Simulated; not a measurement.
# Cu4Fe4Se8, a composed functional: a self-consistent calculation at fixed positions

Program: an electronic-structure code (development build), plane waves with its own PAW datasets. The cell is disordered. It was generated, and needn't be a real material.

## Input

Lengths are in Å, energies in eV and positions fractional. Keys for the starting density, mixing and convergence are left out.

```yaml
crystal:
  lattice:
    - [6.83244, 0.929097, 0.964178]
    - [-0.403649, 7.298299, -1.38786]
    - [-0.157062, -1.653758, 7.348753]
  atoms:
    - { symbol: Cu, position: [0.817255, 0.55409, 0.835921] }
    - { symbol: Cu, position: [0.037566, 0.126817, 0.397158] }
    - { symbol: Cu, position: [0.526345, 0.7946, 0.745341] }
    - { symbol: Cu, position: [0.536496, 0.300386, 0.907027] }
    - { symbol: Fe, position: [0.629981, 0.281095, 0.516098] }
    - { symbol: Fe, position: [0.244161, 0.437458, 0.340876] }
    - { symbol: Fe, position: [0.142426, 0.266236, 0.795596] }
    - { symbol: Fe, position: [0.871593, 0.239351, 0.103221] }
    - { symbol: Se, position: [0.74013, 0.865749, 0.328783] }
    - { symbol: Se, position: [0.503687, 0.09107, 0.14614] }
    - { symbol: Se, position: [0.356508, 0.935984, 0.488287] }
    - { symbol: Se, position: [0.84477, 0.575572, 0.46387] }
    - { symbol: Se, position: [0.169265, 0.923964, 0.993106] }
    - { symbol: Se, position: [0.84584, 0.004854, 0.70226] }
    - { symbol: Se, position: [0.073833, 0.631812, 0.126269] }
    - { symbol: Se, position: [0.454036, 0.712074, 0.093868] }
kpoints:
  mp_grid: { grid: [3, 3, 3], shift: [0.5, 0.5, 0.5] }
magnetization:
  spin_polarized: false
scf:
  occupations: { method: fermi_dirac }
  lower_state_search: "off"
hamiltonian:
  pseudopotentials: { kind: paw }
  xc: { exchange: { pbe: 0.34, slater: 0.66 }, correlation: lyp }
basis:
  ecutwfc: 420
```

## Result

- Free energy: -87003.4569 eV per cell, -5437.7161 eV per atom (its zero depends on the PAW datasets)
- Energy extrapolated to zero smearing: -87002.8805 eV per cell
- Valence electrons: 268
- k-points at the start of the run: 14
- Spin: not polarised

Electrons near each atom are the smooth valence density's integral over a sphere (radii in Å: Cu 1.40, Fe 1.40, Se 1.40). The spheres may overlap, only waves up to 11 Å⁻¹ are summed, and the values aren't ionic charges.

| Atom | Electrons |
|---|---|
| Cu 1 | 18.05 |
| Cu 2 | 18.09 |
| Cu 3 | 18.05 |
| Cu 4 | 18.08 |
| Fe 5 | 14.93 |
| Fe 6 | 14.87 |
| Fe 7 | 14.94 |
| Fe 8 | 14.99 |
| Se 9 | 14.79 |
| Se 10 | 14.79 |
| Se 11 | 14.73 |
| Se 12 | 14.72 |
| Se 13 | 14.73 |
| Se 14 | 14.73 |
| Se 15 | 14.76 |
| Se 16 | 14.80 |

Long-wave Fourier components of the smooth valence density, as its integral over the cell times exp(-iG·r), in electrons:

| h k l | d, Å | Re | Im |
|---|---|---|---|
| 1 0 0 | 6.907 | -2.32 | 18.4 |
| 0 0 1 | 6.872 | 8.37 | -6.15 |
| 0 1 0 | 6.801 | 14.7 | -9.75 |
| 0 1 -1 | 6.254 | -13.8 | 7.92 |
| 1 0 1 | 5.179 | -28.3 | -24.9 |
| 1 1 0 | 5.090 | -11.6 | -23.2 |
| 1 -1 1 | 4.680 | -4.81 | 3.76 |
| 1 -1 0 | 4.634 | -11.1 | 2.78 |
| 1 0 -1 | 4.612 | 10.9 | -0.18 |
| 1 1 -1 | 4.593 | -7.73 | 4.46 |
| 0 1 1 | 4.082 | -10.0 | -0.44 |
| 0 1 -2 | 3.730 | -18.1 | 7.38 |
| 1 1 1 | 3.723 | 37.0 | 1.70 |
| 0 2 -1 | 3.696 | -5.87 | -0.85 |

This state isn't known to be the ground state.
